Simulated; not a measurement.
# Ta2Al6, PBE: a self-consistent calculation at fixed positions

Program: an electronic-structure code (development build), plane waves with its own PAW datasets. The cell is disordered. It was generated, and needn't be a real material.

## Input

Lengths are in Å, energies in eV and positions fractional. Keys for the starting density, mixing and convergence are left out.

```yaml
crystal:
  lattice:
    - [5.13883, 0.108371, -0.266588]
    - [0.959976, 5.306234, -0.552974]
    - [-0.035882, 0.557069, 5.213004]
  atoms:
    - { symbol: Ta, position: [0.238925, 0.407249, 0.634596] }
    - { symbol: Ta, position: [0.516672, 0.800506, 0.890047] }
    - { symbol: Al, position: [0.373993, 0.966664, 0.369936] }
    - { symbol: Al, position: [0.039654, 0.637222, 0.075617] }
    - { symbol: Al, position: [0.725519, 0.590781, 0.443224] }
    - { symbol: Al, position: [0.888288, 0.097869, 0.389344] }
    - { symbol: Al, position: [0.483144, 0.3399, 0.160762] }
    - { symbol: Al, position: [0.817475, 0.219908, 0.838264] }
kpoints:
  mp_grid: { grid: [4, 4, 4], shift: [0.0, 0.0, 0.5] }
magnetization:
  spin_polarized: false
scf:
  occupations: { method: fermi_dirac }
  lower_state_search: "off"
hamiltonian:
  pseudopotentials: { kind: paw }
  xc: pbe
basis:
  ecutwfc: 420
```

## Result

- Free energy: -23087.3802 eV per cell, -2885.9225 eV per atom (its zero depends on the PAW datasets)
- Energy extrapolated to zero smearing: -23087.3041 eV per cell
- Valence electrons: 44
- k-points at the start of the run: 32
- Spin: not polarised

Electrons near each atom are the smooth valence density's integral over a sphere (radii in Å: Ta 1.40, Al 1.40). The spheres may overlap, only waves up to 11 Å⁻¹ are summed, and the values aren't ionic charges.

| Atom | Electrons |
|---|---|
| Ta 1 | 11.07 |
| Ta 2 | 11.02 |
| Al 3 | 2.44 |
| Al 4 | 2.18 |
| Al 5 | 2.42 |
| Al 6 | 2.25 |
| Al 7 | 2.54 |
| Al 8 | 2.17 |

Long-wave Fourier components of the smooth valence density, as its integral over the cell times exp(-iG·r), in electrons:

| h k l | d, Å | Re | Im |
|---|---|---|---|
| 0 1 0 | 5.308 | -5.48 | 2.44 |
| 0 0 1 | 5.234 | 0.28 | 10.2 |
| 1 0 0 | 5.032 | -8.77 | -6.43 |
| 1 1 0 | 4.090 | -7.70 | -1.25 |
| 0 1 1 | 3.751 | 4.00 | 4.96 |
| 1 0 -1 | 3.736 | -10.8 | 9.12 |
| 0 1 -1 | 3.703 | 6.27 | 11.9 |
| 1 0 1 | 3.527 | -1.17 | 1.44 |
| 1 -1 0 | 3.329 | 1.38 | 12.6 |
| 1 1 -1 | 3.282 | 0.65 | -2.23 |
| 1 1 1 | 3.167 | 1.03 | -11.3 |
| 1 -1 -1 | 2.870 | 5.12 | -0.27 |
| 1 -1 1 | 2.752 | -11.1 | 2.14 |
| 0 2 0 | 2.654 | -2.35 | 7.86 |

This state isn't known to be the ground state.
